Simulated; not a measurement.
# S4Li2Cr2, r2SCAN +U: a self-consistent calculation at fixed positions

Program: an electronic-structure code (development build), plane waves with its own PAW datasets. The cell is a known structure type with other elements put in, at an estimated volume. It was generated, and needn't be a real material.

## Input

Lengths are in Å, energies in eV and positions fractional. Keys for the starting density, mixing and convergence are left out.

```yaml
crystal:
  lattice:
    - [1.66868574, 2.89025014, 0.0]
    - [-3.33737347, 3.85366686, 6.20250156]
    - [1.66868574, 0.96341671, 6.20250156]
  atoms:
    - { symbol: S, position: [0.104, 0.632, 0.16] }
    - { symbol: S, position: [0.604, 0.132, 0.66] }
    - { symbol: S, position: [0.396, 0.868, 0.34] }
    - { symbol: S, position: [0.896, 0.368, 0.84] }
    - { symbol: Li, position: [0.25, 0.25, 0.25] }
    - { symbol: Li, position: [0.75, 0.75, 0.75] }
    - { symbol: Cr, position: [0.0, 0.0, 0.0] }
    - { symbol: Cr, position: [0.5, 0.5, 0.5] }
kpoints:
  mp_grid: { grid: [6, 3, 4], shift: [0.0, 0.0, 0.0] }
magnetization:
  spin_polarized: true
scf:
  occupations: { method: fermi_dirac }
hamiltonian:
  pseudopotentials: { kind: paw }
  xc: r2scan
  hubbard: { projectors: atomic, sites: [{ species: Cr, l: d, u_eff: 6.65 }] }
basis:
  ecutwfc: 500
```

## Result

- Free energy: -10799.5035 eV per cell, -1349.9379 eV per atom (its zero depends on the PAW datasets)
- Energy extrapolated to zero smearing: -10799.5032 eV per cell
- Valence electrons: 58
- k-points at the start of the run: 38 (the crystal's symmetry wasn't imposed)
- Spin: collinear
- Total spin moment of the cell: about -6.0 μB

Electrons near each atom are the smooth valence density's integral over a sphere (radii in Å: S 1.32, Li 1.40, Cr 1.40). The spheres may overlap, only waves up to 11 Å⁻¹ are summed, and the values aren't ionic charges. The spin moments are the program's own, from other spheres that don't overlap.

| Atom | Electrons | Spin moment, μB |
|---|---|---|
| S 1 | 5.62 | 0.18 |
| S 2 | 5.62 | 0.18 |
| S 3 | 5.62 | 0.18 |
| S 4 | 5.62 | 0.18 |
| Li 5 | 2.62 | 0.01 |
| Li 6 | 2.62 | 0.01 |
| Cr 7 | 13.82 | -3.00 |
| Cr 8 | 13.82 | -3.00 |

Long-wave Fourier components of the smooth valence density, as the integral over the cell of the density times exp(-iG·r), in electrons:

| h k l | d, Å | Re | Im |
|---|---|---|---|
| 0 1 1 | 6.202 | 25.2 | 0.00 |
| 0 2 2 | 3.101 | 13.1 | 0.00 |
| 1 1 0 | 2.856 | 13.8 | 0.00 |
| 0 2 0 | 2.856 | 13.8 | 0.00 |
| 1 0 1 | 2.856 | 13.8 | 0.00 |
| 1 2 1 | 2.760 | 12.2 | 0.00 |
| 0 1 -1 | 2.760 | 12.2 | 0.00 |
| 1 -1 0 | 2.760 | 12.2 | 0.00 |
| 1 0 -1 | 2.455 | 26.0 | 0.00 |
| 0 3 1 | 2.455 | 26.0 | 0.00 |
| 1 1 2 | 2.455 | 26.0 | 0.00 |
| 1 3 2 | 2.283 | 9.63 | 0.00 |
| 0 0 2 | 2.283 | 9.63 | 0.00 |
| 1 -2 -1 | 2.283 | 9.63 | 0.00 |

This state isn't known to be the ground state.
